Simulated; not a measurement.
# BaMn4Ge3, r2SCAN with spin-orbit coupling: a self-consistent calculation at fixed positions

Program: an electronic-structure code (development build), plane waves with its own PAW datasets. The cell is a known structure type with other elements put in, at an estimated volume. It was generated, and needn't be a real material.

## Input

Lengths are in Å, energies in eV and positions fractional. Keys for the starting density, mixing and convergence are left out.

```yaml
crystal:
  lattice:
    - [4.585267, 0.0, 0.0]
    - [0.0, 4.585267, 0.0]
    - [0.0, 0.0, 8.654957]
  atoms:
    - { symbol: Ba, position: [0.0, 0.0, 0.0] }
    - { symbol: Mn, position: [0.0, 0.5, 0.31879] }
    - { symbol: Mn, position: [0.5, 0.0, 0.31879] }
    - { symbol: Mn, position: [0.0, 0.5, 0.68121] }
    - { symbol: Mn, position: [0.5, 0.0, 0.68121] }
    - { symbol: Ge, position: [0.0, 0.0, 0.5] }
    - { symbol: Ge, position: [0.5, 0.5, 0.14723] }
    - { symbol: Ge, position: [0.5, 0.5, 0.85277] }
kpoints:
  mp_grid: { grid: [4, 4, 2], shift: [0.5, 0.5, 0.0] }
magnetization:
  noncollinear: true
  spin_orbit: true
scf:
  occupations: { method: fermi_dirac }
hamiltonian:
  pseudopotentials: { kind: paw_fr }
  xc: r2scan
basis:
  ecutwfc: 500
```

## Result

- Free energy: -34453.8371 eV per cell, -4306.7296 eV per atom (its zero depends on the PAW datasets)
- Energy extrapolated to zero smearing: -34453.4888 eV per cell
- Valence electrons: 112
- k-points at the start of the run: 6
- Spin: spinor wavefunctions, with every site's spin moment under 0.01 μB

Electrons near each atom are the smooth valence density's integral over a sphere (radii in Å: Ba 1.40, Mn 1.40, Ge 1.40). The spheres may overlap, only waves up to 11 Å⁻¹ are summed, and the values aren't ionic charges.

| Atom | Electrons |
|---|---|
| Ba 1 | 7.33 |
| Mn 2 | 13.98 |
| Mn 3 | 13.98 |
| Mn 4 | 13.98 |
| Mn 5 | 13.98 |
| Ge 6 | 12.80 |
| Ge 7 | 12.93 |
| Ge 8 | 12.93 |

Long-wave Fourier components of the smooth valence density, as its integral over the cell times exp(-iG·r), in electrons:

| h k l | d, Å | Re | Im |
|---|---|---|---|
| 0 0 1 | 8.655 | -12.6 | 0.00 |
| 0 1 0 | 4.585 | -5.75 | 0.00 |
| 1 0 0 | 4.585 | -5.75 | 0.00 |
| 0 0 2 | 4.327 | -21.5 | 0.00 |
| 0 1 1 | 4.052 | -19.4 | 0.00 |
| 0 1 -1 | 4.052 | -19.4 | 0.00 |
| 1 0 1 | 4.052 | -19.4 | 0.00 |
| 1 0 -1 | 4.052 | -19.4 | 0.00 |
| 1 1 0 | 3.242 | -9.14 | 0.00 |
| 1 -1 0 | 3.242 | -9.14 | 0.00 |
| 0 1 2 | 3.147 | 19.1 | 0.00 |
| 0 1 -2 | 3.147 | 19.1 | 0.00 |
| 1 0 2 | 3.147 | 19.1 | 0.00 |
| 1 0 -2 | 3.147 | 19.1 | 0.00 |

A later search on this cell and these settings reached a state 1443 meV per atom lower, so the state above isn't the ground state.
